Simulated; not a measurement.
# Zn2Al2Sr3, PBE: a self-consistent calculation at fixed positions

Program: an electronic-structure code (development build), plane waves with its own PAW datasets. The cell is a known structure type with other elements put in, then strained and with its atoms displaced. It was generated, and needn't be a real material.

## Input

Lengths are in Å, energies in eV and positions fractional. Keys for the starting density, mixing and convergence are left out.

```yaml
crystal:
  lattice:
    - [-0.002885, -0.004767, 4.804739]
    - [4.054959, 0.004588, -0.002434]
    - [2.039627, 9.443664, -2.412968]
  atoms:
    - { symbol: Zn, position: [0.363409, 0.628287, 0.72851] }
    - { symbol: Zn, position: [0.671838, 0.302903, 0.29442] }
    - { symbol: Al, position: [0.441657, 0.090587, 0.876418] }
    - { symbol: Al, position: [0.609996, 0.954278, 0.134977] }
    - { symbol: Sr, position: [0.943304, 0.475981, 0.001781] }
    - { symbol: Sr, position: [0.14899, 0.802011, 0.38091] }
    - { symbol: Sr, position: [0.829788, 0.154299, 0.626966] }
kpoints:
  mp_grid: { grid: [4, 5, 2], shift: [0.5, 0.0, 0.5] }
magnetization:
  spin_polarized: false
scf:
  occupations: { method: fermi_dirac }
  lower_state_search: "off"
hamiltonian:
  pseudopotentials: { kind: paw }
  xc: pbe
basis:
  ecutwfc: 420
```

## Result

- Free energy: -18345.6714 eV per cell, -2620.8102 eV per atom (its zero depends on the PAW datasets)
- Energy extrapolated to zero smearing: -18345.5851 eV per cell
- Valence electrons: 60
- k-points at the start of the run: 20
- Spin: not polarised

Electrons near each atom are the smooth valence density's integral over a sphere (radii in Å: Zn 1.40, Al 1.40, Sr 1.40). The spheres may overlap, only waves up to 11 Å⁻¹ are summed, and the values aren't ionic charges.

| Atom | Electrons |
|---|---|
| Zn 1 | 11.35 |
| Zn 2 | 11.36 |
| Al 3 | 2.23 |
| Al 4 | 2.23 |
| Sr 5 | 8.11 |
| Sr 6 | 8.08 |
| Sr 7 | 8.07 |

Long-wave Fourier components of the smooth valence density, as its integral over the cell times exp(-iG·r), in electrons:

| h k l | d, Å | Re | Im |
|---|---|---|---|
| 0 0 1 | 9.439 | -5.01 | 0.43 |
| 0 0 2 | 4.720 | -11.5 | 2.56 |
| 1 0 -1 | 4.659 | -7.99 | 3.70 |
| 1 0 0 | 4.654 | -0.40 | 4.67 |
| 0 1 1 | 3.966 | -14.0 | -2.91 |
| 0 1 0 | 3.963 | -8.22 | -2.69 |
| 1 0 -2 | 3.822 | 11.0 | 1.70 |
| 1 0 1 | 3.815 | 11.0 | -1.59 |
| 0 1 2 | 3.412 | 0.72 | -0.56 |
| 0 1 -1 | 3.405 | 1.69 | 2.33 |
| 0 0 3 | 3.146 | 20.5 | -2.76 |
| 1 -1 -1 | 3.101 | 19.7 | -5.71 |
| 1 1 0 | 3.097 | 21.1 | 1.81 |
| 1 0 -3 | 2.971 | 19.0 | 3.52 |

This state isn't known to be the ground state.
